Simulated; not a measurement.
# Ba2Hg2OGeSe8, PBE: a self-consistent calculation at fixed positions

Program: an electronic-structure code (development build), plane waves with its own PAW datasets. The cell is a crystal's, with a point defect. It was generated, and needn't be a real material.

## Input

Lengths are in Å, energies in eV and positions fractional. Keys for the starting density, mixing and convergence are left out.

```yaml
crystal:
  lattice:
    - [-11.310057, -0.018125, -0.020301]
    - [-0.002855, -5.488349, 3.306098]
    - [0.014912, 5.504358, 3.332522]
  atoms:
    - { symbol: Ba, position: [0.009274, 0.977245, 0.00135] }
    - { symbol: Ba, position: [0.49943, 0.020466, 0.012446] }
    - { symbol: Hg, position: [0.73746, 0.612106, 0.260084] }
    - { symbol: Hg, position: [0.264194, 0.265911, 0.61441] }
    - { symbol: O, position: [0.741189, 0.279168, 0.699373] }
    - { symbol: Ge, position: [0.24197, 0.704825, 0.253395] }
    - { symbol: Se, position: [0.422695, 0.961604, 0.461905] }
    - { symbol: Se, position: [0.577816, 0.487632, 0.935004] }
    - { symbol: Se, position: [0.071324, 0.917677, 0.441576] }
    - { symbol: Se, position: [0.922713, 0.464621, 0.92756] }
    - { symbol: Se, position: [0.757002, 0.902227, 0.698972] }
    - { symbol: Se, position: [0.256096, 0.718728, 0.886239] }
    - { symbol: Se, position: [0.74918, 0.177742, 0.293224] }
    - { symbol: Se, position: [0.261809, 0.303393, 0.222544] }
kpoints:
  mp_grid: { grid: [2, 3, 3], shift: [0.5, 0.5, 0.5] }
magnetization:
  spin_polarized: false
scf:
  occupations: { method: fermi_dirac, width: 0.0195 }
  lower_state_search: "off"
hamiltonian:
  pseudopotentials: { kind: paw }
  xc: pbe
basis:
  ecutwfc: 420
```

## Result

- Free energy: -88145.3955 eV per cell, -6296.0997 eV per atom (its zero depends on the PAW datasets)
- Energy extrapolated to zero smearing: -88145.3955 eV per cell
- Valence electrons: 208
- k-points at the start of the run: 9
- Spin: not polarised

Electrons near each atom are the smooth valence density's integral over a sphere (radii in Å: Ba 1.40, Hg 1.40, O 0.95, Ge 1.40, Se 1.40). The spheres may overlap, only waves up to 11 Å⁻¹ are summed, and the values aren't ionic charges.

| Atom | Electrons |
|---|---|
| Ba 1 | 7.36 |
| Ba 2 | 7.38 |
| Hg 3 | 18.55 |
| Hg 4 | 18.64 |
| O 5 | 5.25 |
| Ge 6 | 12.94 |
| Se 7 | 15.04 |
| Se 8 | 14.83 |
| Se 9 | 14.99 |
| Se 10 | 14.73 |
| Se 11 | 14.78 |
| Se 12 | 15.07 |
| Se 13 | 14.74 |
| Se 14 | 15.03 |

Long-wave Fourier components of the smooth valence density, as its integral over the cell times exp(-iG·r), in electrons:

| h k l | d, Å | Re | Im |
|---|---|---|---|
| 1 0 0 | 11.310 | -3.72 | -7.53 |
| 0 0 1 | 5.695 | 1.61 | -15.0 |
| 0 1 0 | 5.671 | 3.11 | 2.60 |
| 2 0 0 | 5.655 | -61.2 | 2.63 |
| 0 1 -1 | 5.496 | -43.9 | 6.83 |
| 1 0 -1 | 5.096 | 3.30 | 12.2 |
| 1 0 1 | 5.077 | -2.20 | 12.5 |
| 1 -1 0 | 5.072 | 0.34 | -14.4 |
| 1 1 0 | 5.066 | 1.82 | -3.13 |
| 1 1 -1 | 4.950 | 25.0 | -1.38 |
| 1 -1 1 | 4.937 | -25.5 | 4.05 |
| 2 0 -1 | 4.022 | 24.7 | -19.4 |
| 2 -1 0 | 4.007 | 8.88 | -3.45 |
| 2 0 1 | 4.003 | 12.2 | 14.1 |

This state isn't known to be the ground state.
